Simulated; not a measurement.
# TbAl2Ge2, PBE: a self-consistent calculation at fixed positions

Program: an electronic-structure code (development build), plane waves with its own PAW datasets. The cell is strained, with displaced atoms. It was generated, and needn't be a real material.

## Input

Lengths are in Å, energies in eV and positions fractional. Keys for the starting density, mixing and convergence are left out.

```yaml
crystal:
  lattice:
    - [4.238024, 0.044075, 0.000532]
    - [-2.080842, 3.709855, 0.040657]
    - [0.000836, 0.074271, 6.789614]
  atoms:
    - { symbol: Tb, position: [0.002616, 0.995768, 0.006208] }
    - { symbol: Al, position: [0.330897, 0.662374, 0.635678] }
    - { symbol: Al, position: [0.649705, 0.316694, 0.358418] }
    - { symbol: Ge, position: [0.326676, 0.650932, 0.256769] }
    - { symbol: Ge, position: [0.65643, 0.319814, 0.749376] }
kpoints:
  mp_grid: { grid: [5, 5, 3], shift: [0.5, 0.5, 0.5] }
magnetization:
  spin_polarized: false
scf:
  occupations: { method: fermi_dirac }
  lower_state_search: "off"
hamiltonian:
  pseudopotentials: { kind: paw }
  xc: pbe
basis:
  ecutwfc: 420
```

## Result

- Free energy: -19605.9336 eV per cell, -3921.1867 eV per atom (its zero depends on the PAW datasets)
- Energy extrapolated to zero smearing: -19605.4991 eV per cell
- Valence electrons: 53
- k-points at the start of the run: 38
- Spin: not polarised

Electrons near each atom are the smooth valence density's integral over a sphere (radii in Å: Tb 1.40, Al 1.40, Ge 1.40). The spheres may overlap, only waves up to 11 Å⁻¹ are summed, and the values aren't ionic charges.

| Atom | Electrons |
|---|---|
| Tb 1 | 16.88 |
| Al 2 | 2.13 |
| Al 3 | 2.13 |
| Ge 4 | 13.20 |
| Ge 5 | 13.15 |

Long-wave Fourier components of the smooth valence density, as the integral over the cell of the density times exp(-iG·r), in electrons:

| h k l | d, Å | Re | Im |
|---|---|---|---|
| 0 0 1 | 6.788 | 13.5 | -0.69 |
| 0 1 0 | 3.731 | 1.57 | -0.72 |
| 1 0 0 | 3.718 | 1.31 | -0.88 |
| 1 -1 0 | 3.652 | 1.91 | -0.16 |
| 0 0 2 | 3.394 | -8.34 | -0.21 |
| 0 1 1 | 3.300 | 29.8 | 1.09 |
| 1 0 1 | 3.276 | -3.60 | -1.17 |
| 1 0 -1 | 3.246 | 29.6 | 1.54 |
| 0 1 -1 | 3.240 | -3.62 | -1.06 |
| 1 -1 -1 | 3.231 | -3.97 | 0.26 |
| 1 -1 1 | 3.202 | 29.6 | -2.05 |
| 0 1 2 | 2.538 | 18.5 | -0.06 |
| 1 0 2 | 2.520 | 19.4 | -0.84 |
| 1 -1 -2 | 2.500 | 18.9 | 0.36 |

This state isn't known to be the ground state. Spin polarisation was switched off, and a magnetic state may lie much lower.
